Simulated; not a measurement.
# MgBr2O2H4, HSE06: a self-consistent calculation at fixed positions

Program: an electronic-structure code (development build), plane waves with its own PAW datasets. The cell is a known structure type with other elements put in, at an estimated volume. It was generated, and needn't be a real material.

## Input

Lengths are in Å, energies in eV and positions fractional. Keys for the starting density, mixing and convergence are left out.

```yaml
crystal:
  lattice:
    - [3.78292, 4.366408, 0.0]
    - [3.78292, -4.366408, 0.0]
    - [0.554754, 0.0, -3.676825]
  atoms:
    - { symbol: Mg, position: [0.0, 0.0, 0.0] }
    - { symbol: Br, position: [0.23723, 0.23723, 0.4412] }
    - { symbol: Br, position: [0.76277, 0.76277, 0.5588] }
    - { symbol: O, position: [0.2342, 0.7658, 0.0] }
    - { symbol: O, position: [0.7658, 0.2342, 0.0] }
    - { symbol: H, position: [0.40955, 0.80195, 0.977] }
    - { symbol: H, position: [0.19805, 0.59045, 0.023] }
    - { symbol: H, position: [0.59045, 0.19805, 0.023] }
    - { symbol: H, position: [0.80195, 0.40955, 0.977] }
kpoints:
  mp_grid: { grid: [2, 2, 4], shift: [0, 0, 0] }
magnetization:
  spin_polarized: false
scf:
  occupations: { method: fermi_dirac, width: 0.011 }
hamiltonian:
  pseudopotentials: { kind: paw }
  xc: hse06
basis:
  ecutwfc: 420
```

## Result

The hybrid ran on the mesh above. Its free energy and density were then corrected to a 3×3×5 mesh, by adding the change that a PBE run showed between the two meshes.

- Free energy: -8698.0527 eV per cell, -966.4503 eV per atom (its zero depends on the PAW datasets)
- Valence electrons: 40
- k-points at the start of the run: 9
- Spin: not polarised

Electrons near each atom are the smooth valence density's integral over a sphere (radii in Å: Mg 1.40, Br 1.40, O 0.95, H 0.66). The spheres may overlap, only waves up to 11 Å⁻¹ are summed, and the values aren't ionic charges.

| Atom | Electrons |
|---|---|
| Mg 1 | 9.31 |
| Br 2 | 6.21 |
| Br 3 | 6.21 |
| O 4 | 6.00 |
| O 5 | 6.00 |
| H 6 | 0.96 |
| H 7 | 0.96 |
| H 8 | 0.96 |
| H 9 | 0.96 |

Long-wave Fourier components of the smooth valence density, as the integral over the cell of the density times exp(-iG·r), in electrons:

| h k l | d, Å | Re | Im |
|---|---|---|---|
| 0 1 0 | 5.681 | 9.92 | 0.00 |
| 1 0 0 | 5.681 | 9.92 | 0.00 |
| 1 -1 0 | 4.366 | 4.94 | 0.00 |
| 1 1 0 | 3.741 | 10.6 | 0.00 |
| 0 0 1 | 3.677 | 12.3 | 0.00 |
| 0 1 1 | 3.260 | 4.70 | 0.00 |
| 1 0 1 | 3.260 | 4.70 | 0.00 |
| 0 1 -1 | 2.939 | 9.06 | 0.00 |
| 1 0 -1 | 2.939 | 9.06 | 0.00 |
| 1 1 1 | 2.843 | 20.9 | 0.00 |
| 0 2 0 | 2.841 | -7.29 | 0.00 |
| 2 0 0 | 2.841 | -7.29 | 0.00 |
| 1 -1 1 | 2.812 | -7.66 | 0.00 |
| 1 -1 -1 | 2.812 | -7.66 | 0.00 |

This state isn't known to be the ground state.
